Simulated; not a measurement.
# Ge2Ag2La, PBE0 with spin-orbit coupling: a self-consistent calculation at fixed positions

Program: an electronic-structure code (development build), plane waves with its own PAW datasets. The cell is a crystal's, with a point defect. It was generated, and needn't be a real material.

## Input

Lengths are in Å, energies in eV and positions fractional. Keys for the starting density, mixing and convergence are left out.

```yaml
crystal:
  lattice:
    - [2.237389, 3.860342, -0.002098]
    - [-2.39276, 3.950045, 0.083354]
    - [-0.148027, 0.081266, 8.034694]
  atoms:
    - { symbol: Ge, position: [0.38112, 0.273629, 0.49219] }
    - { symbol: Ge, position: [0.743935, 0.629977, 0.947343] }
    - { symbol: Ag, position: [0.423861, 0.329322, 0.019747] }
    - { symbol: Ag, position: [0.694572, 0.727761, 0.473288] }
    - { symbol: La, position: [0.006551, 0.005664, 0.735516] }
kpoints:
  mp_grid: { grid: [3, 3, 1], shift: [0, 0, 0] }
magnetization:
  noncollinear: true
  spin_orbit: true
scf:
  occupations: { method: gaussian, width: 0.0418 }
hamiltonian:
  pseudopotentials: { kind: paw_fr }
  xc: pbe0
basis:
  ecutwfc: 420
```

## Result

The hybrid ran on the mesh above. Its free energy and density were then corrected to a 5×5×3 mesh, by adding the change that a PBE run showed between the two meshes.

- Free energy: -30025.7451 eV per cell, -6005.1490 eV per atom (its zero depends on the PAW datasets)
- Valence electrons: 77
- k-points at the start of the run: 5
- Spin: spinor wavefunctions, with every site's spin moment under 0.01 μB

Electrons near each atom are the smooth valence density's integral over a sphere (radii in Å: Ge 1.40, Ag 1.40, La 1.40). The spheres may overlap, only waves up to 11 Å⁻¹ are summed, and the values aren't ionic charges.

| Atom | Electrons |
|---|---|
| Ge 1 | 12.93 |
| Ge 2 | 12.82 |
| Ag 3 | 18.05 |
| Ag 4 | 18.19 |
| La 5 | 8.16 |

Long-wave Fourier components of the smooth valence density, as its integral over the cell times exp(-iG·r), in electrons:

| h k l | d, Å | Re | Im |
|---|---|---|---|
| 0 0 1 | 8.029 | -1.41 | 7.66 |
| 0 1 0 | 4.048 | -12.5 | -1.40 |
| 0 0 2 | 4.015 | 42.6 | 8.13 |
| 1 0 0 | 3.913 | -20.8 | 10.4 |
| 1 1 0 | 3.902 | -20.9 | 8.65 |
| 0 1 1 | 3.677 | -12.7 | -4.42 |
| 0 1 -1 | 3.555 | -8.48 | -12.1 |
| 1 0 -1 | 3.547 | 1.42 | -9.84 |
| 1 1 1 | 3.537 | 14.8 | 9.49 |
| 1 0 1 | 3.489 | -2.95 | 5.09 |
| 1 1 -1 | 3.483 | 7.17 | -0.03 |
| 0 1 2 | 2.912 | -27.5 | -6.69 |
| 1 0 -2 | 2.832 | -14.7 | 6.75 |
| 1 1 2 | 2.826 | -15.6 | 0.37 |

This state isn't known to be the ground state.
